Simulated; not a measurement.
# Rh4Dy2, r2SCAN +U: a self-consistent calculation at fixed positions

Program: an electronic-structure code (development build), plane waves with its own PAW datasets. The cell is a known structure type with other elements put in, at an estimated volume. It was generated, and needn't be a real material.

## Input

Lengths are in Å, energies in eV and positions fractional. Keys for the starting density, mixing and convergence are left out.

```yaml
crystal:
  lattice:
    - [0.0, 3.698412, 3.698412]
    - [3.698412, 0.0, 3.698412]
    - [3.698412, 3.698412, 0.0]
  atoms:
    - { symbol: Rh, position: [0.625, 0.625, 0.625] }
    - { symbol: Rh, position: [0.125, 0.625, 0.625] }
    - { symbol: Rh, position: [0.625, 0.625, 0.125] }
    - { symbol: Rh, position: [0.625, 0.125, 0.625] }
    - { symbol: Dy, position: [0.0, 0.0, 0.0] }
    - { symbol: Dy, position: [0.25, 0.25, 0.25] }
kpoints:
  mp_grid: { grid: [4, 4, 4], shift: [0.0, 0.0, 0.0] }
magnetization:
  spin_polarized: false
scf:
  occupations: { method: tetrahedron }
hamiltonian:
  pseudopotentials: { kind: paw }
  xc: r2scan
  hubbard:
    projectors: all-electron-ortho-atomic
    sites:
      - { species: Dy, l: f, u_eff: 2.76 }
      - { species: Rh, l: d, u_eff: 1.16 }
basis:
  ecutwfc: 500
```

## Result

- Free energy: -46886.2550 eV per cell, -7814.3758 eV per atom (its zero depends on the PAW datasets)
- Valence electrons: 108
- k-points at the start of the run: 36 (the crystal's symmetry wasn't imposed)
- Spin: not polarised

Electrons near each atom are the smooth valence density's integral over a sphere (radii in Å: Rh 1.40, Dy 1.40). The spheres may overlap, only waves up to 11 Å⁻¹ are summed, and the values aren't ionic charges.

| Atom | Electrons |
|---|---|
| Rh 1 | 16.55 |
| Rh 2 | 16.55 |
| Rh 3 | 16.56 |
| Rh 4 | 16.55 |
| Dy 5 | 17.95 |
| Dy 6 | 17.95 |

Eigenvalues of the Hubbard occupation matrices (for one spin):

- Rh 1 4d: 0.76 0.77 0.85 0.89 0.89
- Rh 2 4d: 0.76 0.77 0.85 0.89 0.89
- Rh 3 4d: 0.77 0.77 0.85 0.89 0.89
- Rh 4 4d: 0.76 0.77 0.85 0.89 0.89
- Dy 5 4f: 0.01 0.01 0.70 0.99 1.00 1.00 1.00
- Dy 6 4f: 0.01 0.01 0.70 0.99 1.00 1.00 1.00

Long-wave Fourier components of the smooth valence density, as its integral over the cell times exp(-iG·r), in electrons:

| h k l | d, Å | Re | Im |
|---|---|---|---|
| 0 0 1 | 4.271 | -3.55 | 3.55 |
| 0 1 0 | 4.271 | -3.56 | 3.56 |
| 1 0 0 | 4.271 | -3.56 | 3.56 |
| 1 1 1 | 4.271 | -3.55 | -3.55 |
| 0 1 -1 | 2.615 | 22.6 | 0.00 |
| 1 0 -1 | 2.615 | 22.6 | 0.00 |
| 1 1 2 | 2.615 | 22.6 | 0.00 |
| 1 -1 0 | 2.615 | 22.5 | 0.00 |
| 1 2 1 | 2.615 | 22.5 | 0.00 |
| 2 1 1 | 2.615 | 22.5 | 0.00 |
| 1 1 -1 | 2.230 | 20.9 | -20.9 |
| 1 2 0 | 2.230 | 20.9 | 20.9 |
| 2 1 0 | 2.230 | 20.9 | 20.9 |
| 2 2 1 | 2.230 | 20.9 | -20.9 |

A later search on this cell and these settings reached a lower state, so the state above isn't the ground state.
